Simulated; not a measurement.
# O3VCu, PBE +U: a self-consistent calculation at fixed positions

Program: an electronic-structure code (development build), plane waves with its own PAW datasets. The cell matches entry 1526340 of the Crystallography Open Database, at 1.032 times its volume per atom.

## Input

Lengths are in Å, energies in eV and positions fractional. Keys for the starting density, mixing and convergence are left out.

```yaml
crystal:
  lattice:
    - [5.01778393, 0.0, 0.0]
    - [2.39957329, 4.90464476, 0.0]
    - [-2.43203738, 1.15897407, 4.1741522]
  atoms:
    - { symbol: O, position: [0.3546, 0.2248, 0.9717] }
    - { symbol: V, position: [0.2087, 0.9368, 0.852] }
    - { symbol: O, position: [0.0112, 0.7636, 0.5628] }
    - { symbol: O, position: [0.2734, 0.7679, 0.2073] }
    - { symbol: Cu, position: [0.2214, 0.429, 0.3612] }
kpoints:
  mp_grid: { grid: [5, 4, 4], shift: [0.0, 0.0, 0.0] }
magnetization:
  spin_polarized: true
scf:
  occupations: { method: gaussian, width: 0.1392 }
hamiltonian:
  pseudopotentials: { kind: paw }
  xc: pbe
  hubbard:
    projectors: all-electron-ortho-atomic
    sites:
      - { species: Cu, l: d, u: 3.2, j: 1.0 }
      - { species: V, l: d, u: 3.0, j: 0.92 }
basis:
  ecutwfc: 420
```

## Result

- Free energy: -11232.8100 eV per cell, -2246.5620 eV per atom (its zero depends on the PAW datasets)
- Energy extrapolated to zero smearing: -11232.7993 eV per cell
- Valence electrons: 50
- k-points at the start of the run: 42
- Spin: collinear
- Total spin moment of the cell: about 0.0 μB

Electrons near each atom are the smooth valence density's integral over a sphere (radii in Å: O 0.95, V 1.40, Cu 1.40). The spheres may overlap, only waves up to 11 Å⁻¹ are summed, and the values aren't ionic charges. The spin moments are the program's own, from other spheres that don't overlap.

| Atom | Electrons | Spin moment, μB |
|---|---|---|
| O 1 | 5.40 | -0.35 |
| V 2 | 12.63 | 0.81 |
| O 3 | 5.50 | -0.32 |
| O 4 | 5.51 | -0.25 |
| Cu 5 | 17.89 | -0.28 |

Long-wave Fourier components of the smooth valence density, as the integral over the cell of the density times exp(-iG·r), in electrons:

| h k l | d, Å | Re | Im |
|---|---|---|---|
| 0 1 0 | 4.726 | -3.66 | 2.27 |
| 0 0 1 | 4.174 | -2.76 | -6.71 |
| 1 0 -1 | 4.134 | 0.23 | -2.59 |
| 1 1 0 | 4.133 | -2.24 | 11.8 |
| 1 0 0 | 3.787 | 6.43 | -33.8 |
| 1 1 -1 | 3.665 | -6.41 | -21.3 |
| 0 1 1 | 3.650 | 10.4 | 15.5 |
| 0 1 -1 | 2.781 | 16.8 | -16.4 |
| 1 -1 -1 | 2.751 | -20.1 | -13.2 |
| 1 2 0 | 2.703 | 17.6 | -1.55 |
| 1 1 1 | 2.521 | 14.8 | -6.82 |
| 2 1 -1 | 2.507 | -13.2 | -4.32 |
| 1 0 -2 | 2.484 | -18.3 | 3.55 |
| 1 -1 0 | 2.422 | 1.37 | -0.61 |

This state isn't known to be the ground state.
